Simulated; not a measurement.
# S4Eu2Rb2, PBE +U: a self-consistent calculation at fixed positions

Program: an electronic-structure code (development build), plane waves with its own PAW datasets. The cell is a known structure type with other elements put in, at an estimated volume. It was generated, and needn't be a real material.

## Input

Lengths are in Å, energies in eV and positions fractional. Keys for the starting density, mixing and convergence are left out.

```yaml
crystal:
  lattice:
    - [4.376593, 0.0, 0.0]
    - [-2.188297, 3.790246, 0.0]
    - [-4.376594, 2.52683, 15.001502]
  atoms:
    - { symbol: S, position: [0.23718, 0.76282, 0.35577], spin: 0.0 }
    - { symbol: S, position: [0.23718, 0.76282, 0.85577], spin: 0.0 }
    - { symbol: S, position: [0.76282, 0.23718, 0.14423], spin: 0.0 }
    - { symbol: S, position: [0.76282, 0.23718, 0.64423], spin: 0.0 }
    - { symbol: Eu, position: [0.5, 0.5, 0.25], spin: 7.0 }
    - { symbol: Eu, position: [0.5, 0.5, 0.75], spin: 7.0 }
    - { symbol: Rb, position: [0.0, 0.0, 0.0], spin: 0.0 }
    - { symbol: Rb, position: [0.0, 0.0, 0.5], spin: 0.0 }
kpoints:
  mp_grid: { grid: [5, 5, 2], shift: [0.5, 0.5, 0.5] }
magnetization:
  spin_polarized: true
scf:
  occupations: { method: fermi_dirac }
hamiltonian:
  pseudopotentials: { kind: paw }
  xc: pbe
  hubbard:
    projectors: all-electron-ortho-atomic
    sites: [{ species: Eu, l: f, u: 5.25, j: 0.65 }]
    double_counting: amf
total_charge: -1
basis:
  ecutwfc: 420
```

## Result

- Free energy: -27693.5426 eV per cell, -3461.6928 eV per atom (its zero depends on the PAW datasets)
- Energy extrapolated to zero smearing: -27693.4810 eV per cell
- Valence electrons: 77
- k-points at the start of the run: 25 (the crystal's symmetry wasn't imposed)
- Spin: collinear
- Total spin moment of the cell: about 1.0 μB

Electrons near each atom are the smooth valence density's integral over a sphere (radii in Å: S 1.32, Eu 1.40, Rb 1.40). The spheres may overlap, only waves up to 11 Å⁻¹ are summed, and the values aren't ionic charges. The spin moments are the program's own, from other spheres that don't overlap.

| Atom | Electrons | Spin moment, μB |
|---|---|---|
| S 1 | 5.33 | -0.03 |
| S 2 | 5.33 | -0.03 |
| S 3 | 5.33 | -0.03 |
| S 4 | 5.33 | -0.03 |
| Eu 5 | 14.67 | 0.56 |
| Eu 6 | 14.67 | 0.56 |
| Rb 7 | 7.50 | 0.00 |
| Rb 8 | 7.50 | 0.00 |

Long-wave Fourier components of the smooth valence density, as its integral over the cell times exp(-iG·r), in electrons:

| h k l | d, Å | Re | Im |
|---|---|---|---|
| 0 0 2 | 7.501 | -20.0 | 0.00 |
| 0 0 4 | 3.750 | 20.2 | 0.00 |
| 0 1 0 | 3.738 | -10.9 | 0.00 |
| 1 -1 -2 | 3.738 | -10.9 | 0.00 |
| 1 0 0 | 3.738 | -10.9 | 0.00 |
| 0 1 2 | 3.592 | 18.4 | 0.00 |
| 1 -1 0 | 3.592 | 18.4 | 0.00 |
| 1 0 -2 | 3.592 | 18.4 | 0.00 |
| 0 1 -2 | 3.143 | 40.1 | 0.00 |
| 1 -1 -4 | 3.143 | 40.1 | 0.00 |
| 1 0 2 | 3.143 | 40.1 | 0.00 |
| 0 1 4 | 2.899 | -6.84 | 0.00 |
| 1 -1 2 | 2.899 | -6.84 | 0.00 |
| 1 0 -4 | 2.899 | -6.84 | 0.00 |

This state isn't known to be the ground state.
